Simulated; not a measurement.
# Os2LuSi2, PBE: a self-consistent calculation at fixed positions

Program: an electronic-structure code (development build), plane waves with its own PAW datasets. The cell matches entry 1538244 of the Crystallography Open Database, at 1.029 times its volume per atom.

## Input

Lengths are in Å, energies in eV and positions fractional. Keys for the starting density, mixing and convergence are left out.

```yaml
crystal:
  lattice:
    - [0.0, 4.158715, 0.0]
    - [4.158715, 0.0, 0.0]
    - [2.079358, 2.079358, -4.832032]
  atoms:
    - { symbol: Os, position: [0.75, 0.25, 0.5] }
    - { symbol: Os, position: [0.25, 0.75, 0.5] }
    - { symbol: Lu, position: [0.0, 0.0, 0.0] }
    - { symbol: Si, position: [0.375, 0.375, 0.25] }
    - { symbol: Si, position: [0.625, 0.625, 0.75] }
kpoints:
  mp_grid: { grid: [5, 5, 4], shift: [0.0, 0.0, 0.0] }
magnetization:
  spin_polarized: false
scf:
  occupations: { method: fermi_dirac }
  lower_state_search: "off"
hamiltonian:
  pseudopotentials: { kind: paw }
  xc: pbe
basis:
  ecutwfc: 420
```

## Result

- Free energy: -38776.4829 eV per cell, -7755.2966 eV per atom (its zero depends on the PAW datasets)
- Energy extrapolated to zero smearing: -38776.4352 eV per cell
- Valence electrons: 65
- k-points at the start of the run: 33
- Spin: not polarised

Electrons near each atom are the smooth valence density's integral over a sphere (radii in Å: Os 1.40, Lu 1.40, Si 1.40). The spheres may overlap, only waves up to 11 Å⁻¹ are summed, and the values aren't ionic charges.

| Atom | Electrons |
|---|---|
| Os 1 | 15.11 |
| Os 2 | 15.11 |
| Lu 3 | 22.81 |
| Si 4 | 4.10 |
| Si 5 | 4.10 |

Long-wave Fourier components of the smooth valence density, as its integral over the cell times exp(-iG·r), in electrons:

| h k l | d, Å | Re | Im |
|---|---|---|---|
| 0 0 1 | 4.832 | -4.45 | 0.00 |
| 0 1 0 | 3.820 | 16.8 | 0.00 |
| 1 0 0 | 3.820 | 16.8 | 0.00 |
| 0 1 1 | 3.820 | 16.8 | 0.00 |
| 1 0 1 | 3.820 | 16.8 | 0.00 |
| 1 -1 0 | 2.941 | 1.17 | 0.00 |
| 1 1 1 | 2.941 | 1.17 | 0.00 |
| 0 1 2 | 2.547 | 16.3 | 0.00 |
| 0 1 -1 | 2.547 | 16.3 | 0.00 |
| 1 0 -1 | 2.547 | 16.3 | 0.00 |
| 1 0 2 | 2.547 | 16.3 | 0.00 |
| 1 1 0 | 2.512 | 29.9 | 0.00 |
| 1 -1 1 | 2.512 | 29.9 | 0.00 |
| 1 -1 -1 | 2.512 | 29.9 | 0.00 |

This state isn't known to be the ground state.
